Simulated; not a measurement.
# Sb2Mn2Eu, PBE +U: a self-consistent calculation at fixed positions

Program: an electronic-structure code (development build), plane waves with its own PAW datasets. The cell matches entry 1525185 of the Crystallography Open Database, at 0.976 times its volume per atom.

## Input

Lengths are in Å, energies in eV and positions fractional. Keys for the starting density, mixing and convergence are left out.

```yaml
crystal:
  lattice:
    - [4.53306135, 0.0, 0.0]
    - [-2.26653068, 3.92575016, 0.0]
    - [0.0, 0.0, 7.59808533]
  atoms:
    - { symbol: Sb, position: [0.3333, 0.6667, 0.26] }
    - { symbol: Sb, position: [0.6667, 0.3333, 0.74] }
    - { symbol: Mn, position: [0.3333, 0.6667, 0.62] }
    - { symbol: Mn, position: [0.6667, 0.3333, 0.38] }
    - { symbol: Eu, position: [0.0, 0.0, 0.0] }
kpoints:
  mp_grid: { grid: [5, 5, 3], shift: [0.0, 0.0, 0.0] }
magnetization:
  spin_polarized: true
scf:
  occupations: { method: fermi_dirac }
hamiltonian:
  pseudopotentials: { kind: paw }
  xc: pbe
  hubbard:
    projectors: all-electron-ortho-atomic
    sites: [{ species: Eu, l: f, u_eff: 7.49 }]
basis:
  ecutwfc: 420
```

## Result

- Free energy: -29534.4117 eV per cell, -5906.8823 eV per atom (its zero depends on the PAW datasets)
- Energy extrapolated to zero smearing: -29534.3906 eV per cell
- Valence electrons: 77
- k-points at the start of the run: 38 (the crystal's symmetry wasn't imposed)
- Spin: collinear
- Total spin moment of the cell: about 7.0 μB

Electrons near each atom are the smooth valence density's integral over a sphere (radii in Å: Sb 1.40, Mn 1.40, Eu 1.40). The spheres may overlap, only waves up to 11 Å⁻¹ are summed, and the values aren't ionic charges. The spin moments are the program's own, from other spheres that don't overlap.

| Atom | Electrons | Spin moment, μB |
|---|---|---|
| Sb 1 | 13.29 | -0.01 |
| Sb 2 | 13.29 | -0.03 |
| Mn 3 | 14.02 | 3.91 |
| Mn 4 | 14.02 | -3.94 |
| Eu 5 | 14.86 | 6.95 |

Eigenvalues of the Hubbard occupation matrices (spin up; spin down):

- Eu 5 4f: 0.99 0.99 0.99 0.99 0.99 1.00 1.00; 0.00 0.00 0.00 0.00 0.00 0.00 0.00

Long-wave Fourier components of the smooth valence density, as its integral over the cell times exp(-iG·r), in electrons:

| h k l | d, Å | Re | Im |
|---|---|---|---|
| 0 0 1 | 7.598 | -6.90 | -0.01 |
| 0 1 0 | 3.926 | -10.7 | 0.00 |
| 1 -1 0 | 3.926 | -10.8 | 0.00 |
| 1 0 0 | 3.926 | -10.7 | 0.00 |
| 0 0 2 | 3.799 | -7.88 | -0.01 |
| 0 1 1 | 3.488 | 23.8 | -0.01 |
| 0 1 -1 | 3.488 | 15.8 | 0.00 |
| 1 -1 1 | 3.488 | 23.8 | 0.00 |
| 1 -1 -1 | 3.488 | 15.8 | 0.00 |
| 1 0 1 | 3.488 | 15.8 | 0.00 |
| 1 0 -1 | 3.488 | 23.8 | 0.01 |
| 0 1 2 | 2.730 | 31.5 | 0.01 |
| 0 1 -2 | 2.730 | 1.49 | 0.00 |
| 1 -1 2 | 2.730 | 31.5 | 0.01 |

This state isn't known to be the ground state.
